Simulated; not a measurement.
# O7Zn2Au4Ge2, r2SCAN: a self-consistent calculation at fixed positions

Program: an electronic-structure code (development build), plane waves with its own PAW datasets. The cell is a crystal's, with a point defect. It was generated, and needn't be a real material.

## Input

Lengths are in Å, energies in eV and positions fractional. Keys for the starting density, mixing and convergence are left out.

```yaml
crystal:
  lattice:
    - [7.0137, -0.008219, 0.004176]
    - [-0.00647, 5.506117, -0.032256]
    - [0.026463, -0.031655, 5.344505]
  atoms:
    - { symbol: O, position: [0.749806, 0.230317, 0.81701] }
    - { symbol: Zn, position: [0.99305, 0.225245, 0.990071] }
    - { symbol: Zn, position: [0.507352, 0.77617, 0.517432] }
    - { symbol: O, position: [0.734465, 0.623705, 0.428852] }
    - { symbol: O, position: [0.232866, 0.335657, 0.905467] }
    - { symbol: O, position: [0.523788, 0.099917, 0.394481] }
    - { symbol: O, position: [0.056795, 0.899914, 0.909802] }
    - { symbol: Au, position: [0.764354, 0.667799, 0.98783] }
    - { symbol: Au, position: [0.227393, 0.288698, 0.466029] }
    - { symbol: Ge, position: [0.267343, 0.68348, 0.981596] }
    - { symbol: Ge, position: [0.746296, 0.32792, 0.472893] }
    - { symbol: O, position: [0.916981, 0.167733, 0.33563] }
    - { symbol: O, position: [0.438212, 0.841785, 0.827101] }
    - { symbol: Au, position: [0.48685, 0.194778, 0.034238] }
    - { symbol: Au, position: [0.997487, 0.802951, 0.517233] }
kpoints:
  mp_grid: { grid: [3, 3, 4], shift: [0.5, 0.0, 0.0] }
magnetization:
  spin_polarized: false
scf:
  occupations: { method: fermi_dirac }
  lower_state_search: "off"
hamiltonian:
  pseudopotentials: { kind: paw }
  xc: r2scan
basis:
  ecutwfc: 500
```

## Result

- Free energy: -71878.9025 eV per cell, -4791.9268 eV per atom (its zero depends on the PAW datasets)
- Energy extrapolated to zero smearing: -71878.8790 eV per cell
- Valence electrons: 170
- k-points at the start of the run: 19
- Spin: not polarised

Electrons near each atom are the smooth valence density's integral over a sphere (radii in Å: O 0.95, Zn 1.40, Au 1.40, Ge 1.40). The spheres may overlap, only waves up to 11 Å⁻¹ are summed, and the values aren't ionic charges.

| Atom | Electrons |
|---|---|
| O 1 | 5.67 |
| Zn 2 | 12.25 |
| Zn 3 | 12.23 |
| O 4 | 5.90 |
| O 5 | 5.71 |
| O 6 | 5.72 |
| O 7 | 5.67 |
| Au 8 | 17.64 |
| Au 9 | 17.66 |
| Ge 10 | 13.77 |
| Ge 11 | 14.87 |
| O 12 | 5.85 |
| O 13 | 5.88 |
| Au 14 | 18.10 |
| Au 15 | 17.79 |

Long-wave Fourier components of the smooth valence density, as its integral over the cell times exp(-iG·r), in electrons:

| h k l | d, Å | Re | Im |
|---|---|---|---|
| 1 0 0 | 7.014 | 1.83 | 5.17 |
| 0 1 0 | 5.506 | 0.29 | -7.71 |
| 0 0 1 | 5.344 | 2.20 | 2.66 |
| 1 -1 0 | 4.336 | 4.47 | -9.65 |
| 1 1 0 | 4.326 | -7.22 | -1.68 |
| 1 0 1 | 4.262 | -2.51 | -3.60 |
| 1 0 -1 | 4.239 | -11.0 | -7.66 |
| 0 1 -1 | 3.858 | 12.2 | -0.78 |
| 0 1 1 | 3.812 | -14.9 | 1.24 |
| 2 0 0 | 3.507 | -1.97 | 3.94 |
| 1 -1 1 | 3.388 | -8.64 | -2.98 |
| 1 1 -1 | 3.372 | -1.53 | -3.40 |
| 1 1 1 | 3.353 | 3.59 | 8.92 |
| 1 -1 -1 | 3.346 | -1.41 | 3.64 |

This state isn't known to be the ground state.
